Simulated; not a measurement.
# Hg4Ba4S8, r2SCAN: a self-consistent calculation at fixed positions

Program: an electronic-structure code (development build), plane waves with its own PAW datasets. The cell matches entry 4342638 of the Crystallography Open Database, at 1.025 times its volume per atom.

## Input

Lengths are in Å, energies in eV and positions fractional. Keys for the starting density, mixing and convergence are left out.

```yaml
crystal:
  lattice:
    - [4.2512587, 0.0, 0.0]
    - [0.0, 14.52605799, 0.0]
    - [0.0, 0.0, 7.39458917]
  atoms:
    - { symbol: Hg, position: [0.0, 0.35912, 0.57091] }
    - { symbol: Hg, position: [0.0, 0.64088, 0.07091] }
    - { symbol: Hg, position: [0.0, 0.14896, 0.23694] }
    - { symbol: Hg, position: [0.0, 0.85104, 0.73694] }
    - { symbol: Ba, position: [0.5, 0.39795, 0.0728] }
    - { symbol: Ba, position: [0.5, 0.60205, 0.5728] }
    - { symbol: Ba, position: [0.5, 0.109, 0.74947] }
    - { symbol: Ba, position: [0.5, 0.891, 0.24947] }
    - { symbol: S, position: [0.0, 0.5164, 0.2971] }
    - { symbol: S, position: [0.0, 0.4836, 0.7971] }
    - { symbol: S, position: [0.0, 0.2372, 0.9681] }
    - { symbol: S, position: [0.0, 0.7628, 0.4681] }
    - { symbol: S, position: [0.5, 0.278, 0.4599] }
    - { symbol: S, position: [0.5, 0.722, 0.9599] }
    - { symbol: S, position: [0.0, 0.0318, 0.459] }
    - { symbol: S, position: [0.0, 0.9682, 0.959] }
kpoints:
  mp_grid: { grid: [4, 2, 3], shift: [0.0, 0.0, 0.0] }
magnetization:
  spin_polarized: false
scf:
  occupations: { method: fermi_dirac, width: 0.0142 }
  lower_state_search: "off"
hamiltonian:
  pseudopotentials: { kind: paw }
  xc: r2scan
basis:
  ecutwfc: 500
```

## Result

- Free energy: -86437.8637 eV per cell, -5402.3665 eV per atom (its zero depends on the PAW datasets)
- Energy extrapolated to zero smearing: -86437.8637 eV per cell
- Valence electrons: 168
- k-points at the start of the run: 12
- Spin: not polarised

Electrons near each atom are the smooth valence density's integral over a sphere (radii in Å: Hg 1.40, Ba 1.40, S 1.32). The spheres may overlap, only waves up to 11 Å⁻¹ are summed, and the values aren't ionic charges.

| Atom | Electrons |
|---|---|
| Hg 1 | 18.57 |
| Hg 2 | 18.57 |
| Hg 3 | 18.64 |
| Hg 4 | 18.64 |
| Ba 5 | 7.34 |
| Ba 6 | 7.34 |
| Ba 7 | 7.32 |
| Ba 8 | 7.32 |
| S 9 | 5.36 |
| S 10 | 5.36 |
| S 11 | 5.36 |
| S 12 | 5.36 |
| S 13 | 5.27 |
| S 14 | 5.27 |
| S 15 | 5.36 |
| S 16 | 5.36 |

Long-wave Fourier components of the smooth valence density, as its integral over the cell times exp(-iG·r), in electrons:

| h k l | d, Å | Re | Im |
|---|---|---|---|
| 0 1 0 | 14.526 | -3.41 | 0.00 |
| 0 2 0 | 7.263 | -10.5 | 0.00 |
| 0 1 1 | 6.590 | -11.1 | 15.9 |
| 0 1 -1 | 6.590 | 11.1 | 15.9 |
| 0 2 1 | 5.182 | -29.3 | -21.3 |
| 0 2 -1 | 5.182 | 29.3 | -21.3 |
| 0 3 0 | 4.842 | -2.31 | 0.00 |
| 1 0 0 | 4.251 | 56.4 | 0.00 |
| 1 1 0 | 4.080 | 0.99 | 0.00 |
| 1 -1 0 | 4.080 | 0.99 | 0.00 |
| 0 3 1 | 4.051 | 2.56 | 7.77 |
| 0 3 -1 | 4.051 | -2.56 | 7.77 |
| 0 0 2 | 3.697 | -0.74 | -20.8 |
| 1 2 0 | 3.669 | -5.39 | 0.00 |

This state isn't known to be the ground state.
